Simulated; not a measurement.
# Sc5Pd4Si6, PBE: a self-consistent calculation at fixed positions

Program: an electronic-structure code (development build), plane waves with its own PAW datasets. The cell is a crystal's, with a point defect. It was generated, and needn't be a real material.

## Input

Lengths are in Å, energies in eV and positions fractional. Keys for the starting density, mixing and convergence are left out.

```yaml
crystal:
  lattice:
    - [-2.132184, 4.848906, 6.676518]
    - [4.083925, -0.032308, -0.031305]
    - [2.055329, 4.833724, -6.68883]
  atoms:
    - { symbol: Sc, position: [0.044642, 0.948988, 0.041945] }
    - { symbol: Sc, position: [0.243013, 0.281722, 0.711203] }
    - { symbol: Sc, position: [0.732052, 0.728897, 0.270613] }
    - { symbol: Sc, position: [0.640782, 0.499343, 0.665899] }
    - { symbol: Sc, position: [0.310103, 0.433608, 0.362999] }
    - { symbol: Pd, position: [0.449361, 0.218823, 0.126676] }
    - { symbol: Pd, position: [0.918257, 0.181722, 0.578636] }
    - { symbol: Si, position: [0.551905, 0.776336, 0.925711] }
    - { symbol: Pd, position: [0.118743, 0.864147, 0.47013] }
    - { symbol: Pd, position: [0.735527, 0.365897, 0.031171] }
    - { symbol: Si, position: [0.977913, 0.315648, 0.256376] }
    - { symbol: Si, position: [0.253967, 0.634155, 0.998256] }
    - { symbol: Si, position: [0.99695, 0.628971, 0.755432] }
    - { symbol: Si, position: [0.395726, 0.903798, 0.593764] }
    - { symbol: Si, position: [0.605665, 0.090773, 0.390571] }
kpoints:
  mp_grid: { grid: [3, 5, 3], shift: [0.0, 0.0, 0.0] }
magnetization:
  spin_polarized: false
scf:
  occupations: { method: fermi_dirac }
  lower_state_search: "off"
hamiltonian:
  pseudopotentials: { kind: paw }
  xc: pbe
basis:
  ecutwfc: 420
```

## Result

- Free energy: -42395.7434 eV per cell, -2826.3829 eV per atom (its zero depends on the PAW datasets)
- Energy extrapolated to zero smearing: -42395.6516 eV per cell
- Valence electrons: 151
- k-points at the start of the run: 23
- Spin: not polarised

Electrons near each atom are the smooth valence density's integral over a sphere (radii in Å: Sc 1.40, Pd 1.40, Si 1.40). The spheres may overlap, only waves up to 11 Å⁻¹ are summed, and the values aren't ionic charges.

| Atom | Electrons |
|---|---|
| Sc 1 | 9.48 |
| Sc 2 | 9.69 |
| Sc 3 | 9.67 |
| Sc 4 | 9.51 |
| Sc 5 | 9.70 |
| Pd 6 | 17.58 |
| Pd 7 | 17.44 |
| Si 8 | 3.34 |
| Pd 9 | 17.63 |
| Pd 10 | 17.57 |
| Si 11 | 3.62 |
| Si 12 | 3.46 |
| Si 13 | 3.45 |
| Si 14 | 3.81 |
| Si 15 | 3.71 |

Long-wave Fourier components of the smooth valence density, as its integral over the cell times exp(-iG·r), in electrons:

| h k l | d, Å | Re | Im |
|---|---|---|---|
| 0 0 1 | 7.844 | -7.75 | -11.0 |
| 1 0 0 | 7.824 | 6.52 | 2.24 |
| 1 0 -1 | 6.666 | -21.9 | 3.39 |
| 1 0 1 | 4.841 | -19.6 | 24.5 |
| 1 0 -2 | 4.043 | 6.16 | -1.97 |
| 2 0 -1 | 4.035 | -5.09 | 2.24 |
| 0 0 2 | 3.922 | 20.7 | -28.3 |
| 1 -1 -1 | 3.921 | 4.83 | -18.6 |
| 2 0 0 | 3.912 | -5.76 | -5.49 |
| 0 1 0 | 3.887 | -1.58 | -23.7 |
| 1 -1 0 | 3.784 | 15.1 | -23.3 |
| 0 1 1 | 3.741 | -4.33 | -13.4 |
| 2 0 -2 | 3.333 | -2.99 | 7.44 |
| 2 -1 -1 | 3.310 | 18.1 | -4.15 |

This state isn't known to be the ground state.
